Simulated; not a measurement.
# ThPb3, a composed functional: a self-consistent calculation at fixed positions

Program: an electronic-structure code (development build), plane waves with its own PAW datasets. The cell is a known structure type with other elements put in, at an estimated volume. It was generated, and needn't be a real material.

## Input

Lengths are in Å, energies in eV and positions fractional. Keys for the starting density, mixing and convergence are left out.

```yaml
crystal:
  lattice:
    - [4.80577, 0.0, 0.0]
    - [0.0, 4.80577, 0.0]
    - [0.0, 0.0, 4.80577]
  atoms:
    - { symbol: Th, position: [0.0, 0.0, 0.0] }
    - { symbol: Pb, position: [0.0, 0.5, 0.5] }
    - { symbol: Pb, position: [0.5, 0.0, 0.5] }
    - { symbol: Pb, position: [0.5, 0.5, 0.0] }
kpoints:
  mp_grid: { grid: [4, 4, 4], shift: [0.0, 0.0, 0.0] }
magnetization:
  spin_polarized: false
scf:
  occupations: { method: fermi_dirac, width: 0.0171 }
  lower_state_search: "off"
hamiltonian:
  pseudopotentials: { kind: paw }
  xc:
    exchange: { pbe: { weight: 1.0, kappa: 1.291, mu: 0.1515 } }
    correlation: lyp
basis:
  ecutwfc: 420
```

## Result

- Free energy: -48421.9242 eV per cell, -12105.4810 eV per atom (its zero depends on the PAW datasets)
- Energy extrapolated to zero smearing: -48421.9171 eV per cell
- Valence electrons: 54
- k-points at the start of the run: 10
- Spin: not polarised

Electrons near each atom are the smooth valence density's integral over a sphere (radii in Å: Th 1.40, Pb 1.40). The spheres may overlap, only waves up to 11 Å⁻¹ are summed, and the values aren't ionic charges.

| Atom | Electrons |
|---|---|
| Th 1 | 8.56 |
| Pb 2 | 12.16 |
| Pb 3 | 12.16 |
| Pb 4 | 12.16 |

Long-wave Fourier components of the smooth valence density, as its integral over the cell times exp(-iG·r), in electrons:

| h k l | d, Å | Re | Im |
|---|---|---|---|
| 0 0 1 | 4.806 | -3.26 | 0.00 |
| 0 1 0 | 4.806 | -3.26 | 0.00 |
| 1 0 0 | 4.806 | -3.26 | 0.00 |
| 0 1 1 | 3.398 | -3.77 | 0.00 |
| 0 1 -1 | 3.398 | -3.77 | 0.00 |
| 1 0 1 | 3.398 | -3.77 | 0.00 |
| 1 0 -1 | 3.398 | -3.77 | 0.00 |
| 1 1 0 | 3.398 | -3.77 | 0.00 |
| 1 -1 0 | 3.398 | -3.77 | 0.00 |
| 1 1 1 | 2.775 | 23.8 | 0.00 |
| 1 1 -1 | 2.775 | 23.8 | 0.00 |
| 1 -1 1 | 2.775 | 23.8 | 0.00 |
| 1 -1 -1 | 2.775 | 23.8 | 0.00 |
| 0 0 2 | 2.403 | 19.2 | 0.00 |

This state isn't known to be the ground state.
